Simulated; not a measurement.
# Yb4Si8, PBE: a self-consistent calculation at fixed positions

Program: an electronic-structure code (development build), plane waves with its own PAW datasets. The cell is strained, with displaced atoms. It was generated, and needn't be a real material.

## Input

Lengths are in Å, energies in eV and positions fractional. Keys for the starting density, mixing and convergence are left out.

```yaml
crystal:
  lattice:
    - [1.883013, 3.263201, -4.09803]
    - [-3.766347, 6.525811, -0.000618]
    - [1.883837, 3.262901, 4.09817]
  atoms:
    - { symbol: Yb, position: [0.987813, 0.993371, 0.015581] }
    - { symbol: Yb, position: [0.030249, 0.485351, 0.026535] }
    - { symbol: Yb, position: [0.53351, 0.00096, 0.516325] }
    - { symbol: Yb, position: [0.505454, 0.480908, 0.529728] }
    - { symbol: Si, position: [0.405982, 0.155237, 0.907894] }
    - { symbol: Si, position: [0.399987, 0.646377, 0.952876] }
    - { symbol: Si, position: [0.950452, 0.145862, 0.433621] }
    - { symbol: Si, position: [0.940523, 0.637856, 0.433293] }
    - { symbol: Si, position: [0.055883, 0.360999, 0.54102] }
    - { symbol: Si, position: [0.060632, 0.846581, 0.613117] }
    - { symbol: Si, position: [0.569783, 0.351303, 0.104518] }
    - { symbol: Si, position: [0.5697, 0.835155, 0.084508] }
kpoints:
  mp_grid: { grid: [4, 3, 4], shift: [0.0, 0.0, 0.0] }
magnetization:
  spin_polarized: false
scf:
  occupations: { method: fermi_dirac }
  lower_state_search: "off"
hamiltonian:
  pseudopotentials: { kind: paw }
  xc: pbe
basis:
  ecutwfc: 420
```

## Result

- Free energy: -60266.1682 eV per cell, -5022.1807 eV per atom (its zero depends on the PAW datasets)
- Energy extrapolated to zero smearing: -60266.0668 eV per cell
- Valence electrons: 128
- k-points at the start of the run: 26
- Spin: not polarised

Electrons near each atom are the smooth valence density's integral over a sphere (radii in Å: Yb 1.40, Si 1.40). The spheres may overlap, only waves up to 11 Å⁻¹ are summed, and the values aren't ionic charges.

| Atom | Electrons |
|---|---|
| Yb 1 | 22.22 |
| Yb 2 | 22.30 |
| Yb 3 | 22.24 |
| Yb 4 | 22.23 |
| Si 5 | 3.86 |
| Si 6 | 4.22 |
| Si 7 | 4.17 |
| Si 8 | 4.20 |
| Si 9 | 4.39 |
| Si 10 | 4.11 |
| Si 11 | 4.07 |
| Si 12 | 3.93 |

Long-wave Fourier components of the smooth valence density, as its integral over the cell times exp(-iG·r), in electrons:

| h k l | d, Å | Re | Im |
|---|---|---|---|
| 0 1 0 | 6.524 | -0.54 | -3.72 |
| 1 1 0 | 5.106 | 0.33 | 10.6 |
| 0 1 1 | 5.105 | -0.17 | 3.36 |
| 0 0 1 | 5.105 | -0.20 | 0.01 |
| 1 0 0 | 5.104 | 0.84 | 1.79 |
| 1 0 -1 | 4.098 | 59.8 | 2.21 |
| 1 1 1 | 3.768 | -0.20 | 1.47 |
| 1 1 -1 | 3.471 | 1.45 | -4.11 |
| 1 -1 -1 | 3.470 | -0.57 | 2.08 |
| 1 2 0 | 3.423 | 0.34 | 2.91 |
| 0 2 1 | 3.423 | -0.25 | 1.08 |
| 0 1 -1 | 3.423 | 0.11 | 1.33 |
| 1 -1 0 | 3.422 | 0.86 | 6.42 |
| 1 2 1 | 3.263 | 61.2 | -7.19 |

This state isn't known to be the ground state.
